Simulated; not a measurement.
# H8Cr4, a composed functional: a self-consistent calculation at fixed positions

Program: an electronic-structure code (development build), plane waves with its own PAW datasets. The cell is strained, with displaced atoms. It was generated, and needn't be a real material.

## Input

Lengths are in Å, energies in eV and positions fractional. Keys for the starting density, mixing and convergence are left out.

```yaml
crystal:
  lattice:
    - [-1.921669, 3.746627, 1.994153]
    - [1.961403, -1.834401, 3.950214]
    - [1.928302, 1.861564, 0.030132]
  atoms:
    - { symbol: H, position: [0.107791, 0.192328, 0.435781] }
    - { symbol: H, position: [0.138058, 0.687171, 0.965262] }
    - { symbol: H, position: [0.617213, 0.910458, 0.186641] }
    - { symbol: H, position: [0.613396, 0.42883, 0.693002] }
    - { symbol: H, position: [0.373415, 0.565786, 0.338714] }
    - { symbol: H, position: [0.403197, 0.076209, 0.817046] }
    - { symbol: H, position: [0.868659, 0.334326, 0.038956] }
    - { symbol: H, position: [0.885786, 0.808663, 0.585655] }
    - { symbol: Cr, position: [0.998761, 0.976114, 0.987387] }
    - { symbol: Cr, position: [0.043609, 0.502194, 0.477797] }
    - { symbol: Cr, position: [0.486343, 0.737263, 0.75132] }
    - { symbol: Cr, position: [0.472671, 0.26924, 0.230773] }
kpoints:
  mp_grid: { grid: [4, 4, 7], shift: [0.5, 0.0, 0.0] }
magnetization:
  spin_polarized: false
scf:
  occupations: { method: fermi_dirac, width: 0.0121 }
hamiltonian:
  pseudopotentials: { kind: paw }
  xc: { exchange: { b88: 0.19, slater: 0.81 }, correlation: pbe }
basis:
  ecutwfc: 420
```

## Result

- Free energy: -13378.4583 eV per cell, -1114.8715 eV per atom (its zero depends on the PAW datasets)
- Energy extrapolated to zero smearing: -13378.4564 eV per cell
- Valence electrons: 64
- k-points at the start of the run: 56
- Spin: not polarised

Electrons near each atom are the smooth valence density's integral over a sphere (radii in Å: H 0.66, Cr 1.40). The spheres may overlap, only waves up to 11 Å⁻¹ are summed, and the values aren't ionic charges.

| Atom | Electrons |
|---|---|
| H 1 | 0.87 |
| H 2 | 0.94 |
| H 3 | 0.81 |
| H 4 | 0.83 |
| H 5 | 0.99 |
| H 6 | 0.83 |
| H 7 | 0.77 |
| H 8 | 0.85 |
| Cr 9 | 14.66 |
| Cr 10 | 15.06 |
| Cr 11 | 14.99 |
| Cr 12 | 14.91 |

Long-wave Fourier components of the smooth valence density, as the integral over the cell of the density times exp(-iG·r), in electrons:

| h k l | d, Å | Re | Im |
|---|---|---|---|
| 0 1 0 | 4.726 | -2.74 | 2.08 |
| 1 0 0 | 4.447 | -0.35 | -6.03 |
| 1 -1 0 | 3.491 | 3.09 | 1.69 |
| 1 1 0 | 3.034 | 1.40 | 4.44 |
| 0 0 1 | 2.576 | 1.17 | -0.35 |
| 1 0 1 | 2.553 | -1.99 | 1.55 |
| 0 2 0 | 2.363 | -0.23 | 2.87 |
| 0 1 1 | 2.336 | -0.05 | 2.32 |
| 1 -1 1 | 2.252 | 0.50 | -4.59 |
| 1 1 1 | 2.240 | 28.7 | 3.10 |
| 2 0 0 | 2.223 | 28.1 | 0.00 |
| 1 -2 0 | 2.219 | 28.3 | -1.51 |
| 0 1 -1 | 2.195 | 28.4 | -1.69 |
| 2 -1 0 | 2.130 | -1.41 | 2.02 |

This state isn't known to be the ground state. Spin polarisation was switched off, and a magnetic state may lie much lower.
